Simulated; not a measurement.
# Se2LuCs, PBE: a self-consistent calculation at fixed positions

Program: an electronic-structure code (development build), plane waves with its own PAW datasets. The cell is a known structure type with other elements put in, then strained and with its atoms displaced. It was generated, and needn't be a real material.

## Input

Lengths are in Å, energies in eV and positions fractional. Keys for the starting density, mixing and convergence are left out.

```yaml
crystal:
  lattice:
    - [4.150844, 0.032107, -0.012201]
    - [-2.047617, 3.508242, 0.002013]
    - [-0.041793, -2.358523, 7.876408]
  atoms:
    - { symbol: Se, position: [0.249185, 0.458373, 0.711508] }
    - { symbol: Se, position: [0.723922, 0.527795, 0.322677] }
    - { symbol: Lu, position: [0.481461, 0.995443, 0.490366] }
    - { symbol: Cs, position: [0.001892, 0.023747, 0.010343] }
kpoints:
  mp_grid: { grid: [5, 5, 3], shift: [0.0, 0.5, 0.5] }
magnetization:
  spin_polarized: false
scf:
  occupations: { method: fermi_dirac, width: 0.0403 }
  lower_state_search: "off"
hamiltonian:
  pseudopotentials: { kind: paw }
  xc: pbe
basis:
  ecutwfc: 420
```

## Result

- Free energy: -31347.4974 eV per cell, -7836.8743 eV per atom (its zero depends on the PAW datasets)
- Energy extrapolated to zero smearing: -31347.4974 eV per cell
- Valence electrons: 66
- k-points at the start of the run: 38
- Spin: not polarised

Electrons near each atom are the smooth valence density's integral over a sphere (radii in Å: Se 1.40, Lu 1.40, Cs 1.40). The spheres may overlap, only waves up to 11 Å⁻¹ are summed, and the values aren't ionic charges.

| Atom | Electrons |
|---|---|
| Se 1 | 15.10 |
| Se 2 | 15.26 |
| Lu 3 | 22.86 |
| Cs 4 | 6.73 |

Long-wave Fourier components of the smooth valence density, as its integral over the cell times exp(-iG·r), in electrons:

| h k l | d, Å | Re | Im |
|---|---|---|---|
| 0 0 1 | 7.874 | -26.1 | -0.71 |
| 0 0 2 | 3.937 | 4.86 | 5.90 |
| 1 0 0 | 3.557 | -16.5 | -2.37 |
| 1 -1 0 | 3.515 | -7.51 | -0.81 |
| 0 1 -1 | 3.486 | -11.5 | 0.73 |
| 1 0 -1 | 3.450 | 0.97 | -2.90 |
| 1 -1 1 | 3.398 | -1.71 | 4.54 |
| 0 1 0 | 3.375 | -1.05 | -1.04 |
| 1 0 1 | 3.066 | 41.7 | 2.32 |
| 1 -1 -1 | 3.049 | 37.8 | 3.74 |
| 0 1 -2 | 3.029 | 39.1 | 3.38 |
| 1 0 -2 | 2.873 | 0.22 | 4.80 |
| 1 -1 2 | 2.834 | -5.50 | -4.86 |
| 0 1 1 | 2.822 | -2.69 | -2.74 |

This state isn't known to be the ground state.
